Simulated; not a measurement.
# C3O2AsH7, r2SCAN: a self-consistent calculation at fixed positions

Program: an electronic-structure code (development build), plane waves with its own PAW datasets. The system is an isolated atom, molecule or cluster in a periodic box.

## Input

Lengths are in Å, energies in eV and positions fractional. Keys for the starting density, mixing and convergence are left out.

```yaml
crystal:
  lattice:
    - [15.158553, 0.0, 0.0]
    - [0.0, 15.344999, 0.0]
    - [0.0, 0.0, 14.55691]
  atoms:
    - { symbol: C, position: [0.429884236, 0.548086517, 0.557363415] }
    - { symbol: C, position: [0.445771778, 0.50016515, 0.467451169] }
    - { symbol: O, position: [0.477906892, 0.56044554, 0.401063331] }
    - { symbol: C, position: [0.509928055, 0.424821945, 0.482933699] }
    - { symbol: O, position: [0.598326422, 0.45644297, 0.486834586] }
    - { symbol: As, position: [0.602572909, 0.550912862, 0.409048496] }
    - { symbol: H, position: [0.403860816, 0.610912317, 0.542497418] }
    - { symbol: H, position: [0.49119401, 0.554143399, 0.59249419] }
    - { symbol: H, position: [0.385145133, 0.511949851, 0.598936669] }
    - { symbol: H, position: [0.385662065, 0.474059999, 0.442517515] }
    - { symbol: H, position: [0.504898077, 0.380465513, 0.42671307] }
    - { symbol: H, position: [0.494177705, 0.392222776, 0.544800603] }
    - { symbol: H, position: [0.614854867, 0.619534487, 0.482053258] }
kpoints:
  mp_grid: { grid: [1, 1, 1], shift: [0.0, 0.0, 0.0] }
magnetization:
  spin_polarized: false
scf:
  occupations: { method: cold, width: 0.1097 }
  lower_state_search: "off"
hamiltonian:
  pseudopotentials: { kind: paw }
  xc: r2scan
basis:
  ecutwfc: 500
```

## Result

- Free energy: -6866.7810 eV per cell, -528.2139 eV per atom (its zero depends on the PAW datasets)
- Energy extrapolated to zero smearing: -6866.7810 eV per cell
- Valence electrons: 46
- k-points at the start of the run: 1
- Spin: not polarised

Electrons near each atom are the smooth valence density's integral over a sphere (radii in Å: C 1.06, O 0.95, As 1.40, H 0.66). The spheres may overlap, only waves up to 11 Å⁻¹ are summed, and the values aren't ionic charges.

| Atom | Electrons |
|---|---|
| C 1 | 4.76 |
| C 2 | 4.88 |
| O 3 | 5.83 |
| C 4 | 4.86 |
| O 5 | 5.86 |
| As 6 | 14.58 |
| H 7 | 0.91 |
| H 8 | 0.91 |
| H 9 | 0.91 |
| H 10 | 0.94 |
| H 11 | 0.93 |
| H 12 | 0.93 |
| H 13 | 0.73 |

Long-wave Fourier components of the smooth valence density, as its integral over the cell times exp(-iG·r), in electrons:

| h k l | d, Å | Re | Im |
|---|---|---|---|
| 0 1 0 | 15.345 | -42.2 | 4.89 |
| 1 0 0 | 15.159 | -39.5 | 7.48 |
| 0 0 1 | 14.557 | -40.7 | -11.0 |
| 1 1 0 | 10.784 | 35.3 | -10.7 |
| 1 -1 0 | 10.784 | 37.1 | -3.03 |
| 0 1 1 | 10.561 | 39.8 | 6.56 |
| 0 1 -1 | 10.561 | 34.7 | -13.8 |
| 1 0 1 | 10.499 | 40.2 | 2.85 |
| 1 0 -1 | 10.499 | 29.8 | -15.7 |
| 1 1 1 | 8.665 | -38.3 | 1.59 |
| 1 1 -1 | 8.665 | -24.5 | 15.7 |
| 1 -1 1 | 8.665 | -35.3 | -6.95 |
| 1 -1 -1 | 8.665 | -29.9 | 13.2 |
| 0 2 0 | 7.673 | 32.1 | -8.87 |

This state isn't known to be the ground state.
